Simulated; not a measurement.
# Se3, PBE: a self-consistent calculation at fixed positions

Program: an electronic-structure code (development build), plane waves with its own PAW datasets. The cell is a known structure type with other elements put in, then strained and with its atoms displaced. It was generated, and needn't be a real material.

## Input

Lengths are in Å, energies in eV and positions fractional. Keys for the starting density, mixing and convergence are left out.

```yaml
crystal:
  lattice:
    - [4.075585, -0.058047, 0.024832]
    - [-2.088063, 3.570519, -0.045272]
    - [0.033032, -0.050466, 5.509128]
  atoms:
    - { symbol: Se, position: [0.289869, 0.976471, 0.33123] }
    - { symbol: Se, position: [0.052761, 0.264571, 0.650595] }
    - { symbol: Se, position: [0.685205, 0.710422, 0.9842] }
kpoints:
  mp_grid: { grid: [5, 5, 3], shift: [0.0, 0.0, 0.0] }
magnetization:
  spin_polarized: false
scf:
  occupations: { method: methfessel_paxton, width: 0.1607 }
  lower_state_search: "off"
hamiltonian:
  pseudopotentials: { kind: paw }
  xc: pbe
basis:
  ecutwfc: 420
```

## Result

- Free energy: -16406.6795 eV per cell, -5468.8932 eV per atom (its zero depends on the PAW datasets)
- Energy extrapolated to zero smearing: -16406.6801 eV per cell
- Valence electrons: 48
- k-points at the start of the run: 38
- Spin: not polarised

Electrons near each atom are the smooth valence density's integral over a sphere (radii in Å: Se 1.40). The spheres may overlap, only waves up to 11 Å⁻¹ are summed, and the values aren't ionic charges.

| Atom | Electrons |
|---|---|
| Se 1 | 14.69 |
| Se 2 | 14.69 |
| Se 3 | 14.63 |

Long-wave Fourier components of the smooth valence density, as its integral over the cell times exp(-iG·r), in electrons:

| h k l | d, Å | Re | Im |
|---|---|---|---|
| 0 0 1 | 5.508 | -1.08 | 0.51 |
| 1 -1 0 | 3.575 | 9.91 | 2.39 |
| 0 1 0 | 3.540 | 7.69 | 1.42 |
| 1 0 0 | 3.489 | 3.52 | -4.36 |
| 1 -1 1 | 3.026 | -6.20 | 7.25 |
| 0 1 -1 | 3.003 | -16.3 | 26.3 |
| 1 -1 -1 | 2.973 | 28.3 | -6.33 |
| 0 1 1 | 2.954 | 1.75 | 5.46 |
| 1 0 1 | 2.949 | -16.0 | 26.9 |
| 1 0 -1 | 2.946 | -1.65 | 6.76 |
| 0 0 2 | 2.754 | 1.45 | 1.06 |
| 1 -1 2 | 2.203 | 23.6 | -0.25 |
| 0 1 -2 | 2.193 | 4.58 | 2.71 |
| 1 0 2 | 2.163 | -1.84 | 2.75 |

This state isn't known to be the ground state.
